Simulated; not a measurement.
# O10Bi4Li2, a composed functional: a self-consistent calculation at fixed positions

Program: an electronic-structure code (development build), plane waves with its own PAW datasets. The cell is a known structure type with other elements put in, at an estimated volume. It was generated, and needn't be a real material.

## Input

Lengths are in Å, energies in eV and positions fractional. Keys for the starting density, mixing and convergence are left out.

```yaml
crystal:
  lattice:
    - [-12.907451, 0.0, 0.0]
    - [0.0, 0.0, 4.13528]
    - [0.0, 5.686268, 2.06764]
  atoms:
    - { symbol: O, position: [0.8731, 0.9536, 0.0928] }
    - { symbol: O, position: [0.1269, 0.0464, 0.9072] }
    - { symbol: O, position: [0.3731, 0.0464, 0.9072] }
    - { symbol: O, position: [0.6269, 0.9536, 0.0928] }
    - { symbol: Bi, position: [0.599, 0.794, 0.412] }
    - { symbol: Bi, position: [0.401, 0.206, 0.588] }
    - { symbol: Bi, position: [0.099, 0.206, 0.588] }
    - { symbol: Bi, position: [0.901, 0.794, 0.412] }
    - { symbol: O, position: [0.9271, 0.2374, 0.5252] }
    - { symbol: O, position: [0.0729, 0.7626, 0.4748] }
    - { symbol: O, position: [0.4271, 0.7626, 0.4748] }
    - { symbol: O, position: [0.5729, 0.2374, 0.5252] }
    - { symbol: Li, position: [0.25, 0.891, 0.218] }
    - { symbol: Li, position: [0.75, 0.109, 0.782] }
    - { symbol: O, position: [0.75, 0.7145, 0.571] }
    - { symbol: O, position: [0.25, 0.2855, 0.429] }
kpoints:
  mp_grid: { grid: [2, 5, 3], shift: [0.5, 0.0, 0.5] }
magnetization:
  spin_polarized: false
scf:
  occupations: { method: fermi_dirac }
  lower_state_search: "off"
hamiltonian:
  pseudopotentials: { kind: paw }
  xc: { exchange: r2scan, correlation: pbesol }
total_charge: 1
basis:
  ecutwfc: 500
```

## Result

- Free energy: -55804.0687 eV per cell, -3487.7543 eV per atom (its zero depends on the PAW datasets)
- Energy extrapolated to zero smearing: -55804.0013 eV per cell
- Valence electrons: 125
- k-points at the start of the run: 8
- Spin: not polarised

Electrons near each atom are the smooth valence density's integral over a sphere (radii in Å: O 0.95, Bi 1.40, Li 1.40). The spheres may overlap, only waves up to 11 Å⁻¹ are summed, and the values aren't ionic charges.

| Atom | Electrons |
|---|---|
| O 1 | 5.65 |
| O 2 | 5.65 |
| O 3 | 5.65 |
| O 4 | 5.65 |
| Bi 5 | 13.03 |
| Bi 6 | 13.03 |
| Bi 7 | 13.03 |
| Bi 8 | 13.03 |
| O 9 | 5.66 |
| O 10 | 5.66 |
| O 11 | 5.66 |
| O 12 | 5.66 |
| Li 13 | 2.32 |
| Li 14 | 2.32 |
| O 15 | 5.64 |
| O 16 | 5.64 |

Long-wave Fourier components of the smooth valence density, as its integral over the cell times exp(-iG·r), in electrons:

| h k l | d, Å | Re | Im |
|---|---|---|---|
| 2 0 0 | 6.454 | 12.9 | 0.00 |
| 0 0 1 | 5.686 | -52.3 | 0.00 |
| 1 0 1 | 5.204 | 12.1 | 0.00 |
| 1 0 -1 | 5.204 | -12.1 | 0.00 |
| 2 0 1 | 4.266 | -15.5 | 0.00 |
| 2 0 -1 | 4.266 | -15.5 | 0.00 |
| 0 1 0 | 3.886 | 32.8 | 0.00 |
| 0 1 1 | 3.886 | 32.8 | 0.00 |
| 1 1 0 | 3.721 | -23.7 | 0.00 |
| 1 1 1 | 3.721 | 23.7 | 0.00 |
| 1 -1 0 | 3.721 | 23.7 | 0.00 |
| 1 -1 -1 | 3.721 | -23.7 | 0.00 |
| 3 0 1 | 3.431 | 30.0 | 0.00 |
| 3 0 -1 | 3.431 | -30.0 | 0.00 |

This state isn't known to be the ground state.
